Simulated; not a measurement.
# Na2As3PFe2K4, r2SCAN: a self-consistent calculation at fixed positions

Program: an electronic-structure code (development build), plane waves with its own PAW datasets. The cell is a crystal's, with a point defect. It was generated, and needn't be a real material.

## Input

Lengths are in Å, energies in eV and positions fractional. Keys for the starting density, mixing and convergence are left out.

```yaml
crystal:
  lattice:
    - [-0.101751, 0.025869, 6.402104]
    - [6.35119, 0.021203, -0.101571]
    - [3.250408, 7.149233, -3.222685]
  atoms:
    - { symbol: Na, position: [0.255597, 0.997252, 0.001775] }
    - { symbol: Na, position: [0.793521, 0.024478, 0.001512] }
    - { symbol: As, position: [0.619365, 0.627254, 0.187952] }
    - { symbol: As, position: [0.375494, 0.419605, 0.787001] }
    - { symbol: P, position: [0.923799, 0.863397, 0.768598] }
    - { symbol: As, position: [0.119784, 0.174101, 0.226968] }
    - { symbol: Fe, position: [0.774547, 0.473672, 0.049191] }
    - { symbol: Fe, position: [0.253301, 0.498408, 0.016731] }
    - { symbol: K, position: [0.796103, 0.387585, 0.62106] }
    - { symbol: K, position: [0.158032, 0.590147, 0.33512] }
    - { symbol: K, position: [0.685197, 0.050185, 0.390817] }
    - { symbol: K, position: [0.290129, 0.925219, 0.689059] }
kpoints:
  mp_grid: { grid: [3, 3, 3], shift: [0.0, 0.0, 0.0] }
magnetization:
  spin_polarized: false
scf:
  occupations: { method: tetrahedron }
  lower_state_search: "off"
hamiltonian:
  pseudopotentials: { kind: paw }
  xc: r2scan
total_charge: -2
basis:
  ecutwfc: 500
```

## Result

- Free energy: -33456.4690 eV per cell, -2788.0391 eV per atom (its zero depends on the PAW datasets)
- Valence electrons: 138
- k-points at the start of the run: 14
- Spin: not polarised

Electrons near each atom are the smooth valence density's integral over a sphere (radii in Å: Na 1.40, As 1.40, P 1.39, Fe 1.40, K 1.40). The spheres may overlap, only waves up to 11 Å⁻¹ are summed, and the values aren't ionic charges.

| Atom | Electrons |
|---|---|
| Na 1 | 8.50 |
| Na 2 | 8.46 |
| As 3 | 14.33 |
| As 4 | 14.12 |
| P 5 | 4.52 |
| As 6 | 14.24 |
| Fe 7 | 15.51 |
| Fe 8 | 15.45 |
| K 9 | 7.92 |
| K 10 | 7.96 |
| K 11 | 7.96 |
| K 12 | 8.02 |

Long-wave Fourier components of the smooth valence density, as its integral over the cell times exp(-iG·r), in electrons:

| h k l | d, Å | Re | Im |
|---|---|---|---|
| 0 0 1 | 7.151 | 38.3 | -14.0 |
| 1 0 0 | 5.859 | -0.74 | -7.66 |
| 1 0 -1 | 5.824 | -11.4 | 3.51 |
| 0 1 1 | 5.817 | -16.0 | 1.84 |
| 0 1 0 | 5.788 | -23.3 | -9.16 |
| 1 -1 -1 | 4.581 | 5.87 | 8.84 |
| 1 1 0 | 4.437 | 7.85 | -9.15 |
| 1 -1 0 | 3.859 | 14.9 | 6.42 |
| 1 -1 -2 | 3.856 | -12.4 | 3.72 |
| 1 0 1 | 3.838 | 8.52 | -12.7 |
| 0 1 2 | 3.825 | -0.12 | 11.9 |
| 1 0 -2 | 3.808 | -7.07 | 14.4 |
| 0 1 -1 | 3.800 | -17.1 | -2.86 |
| 1 1 1 | 3.788 | -18.0 | 5.15 |

This state isn't known to be the ground state.
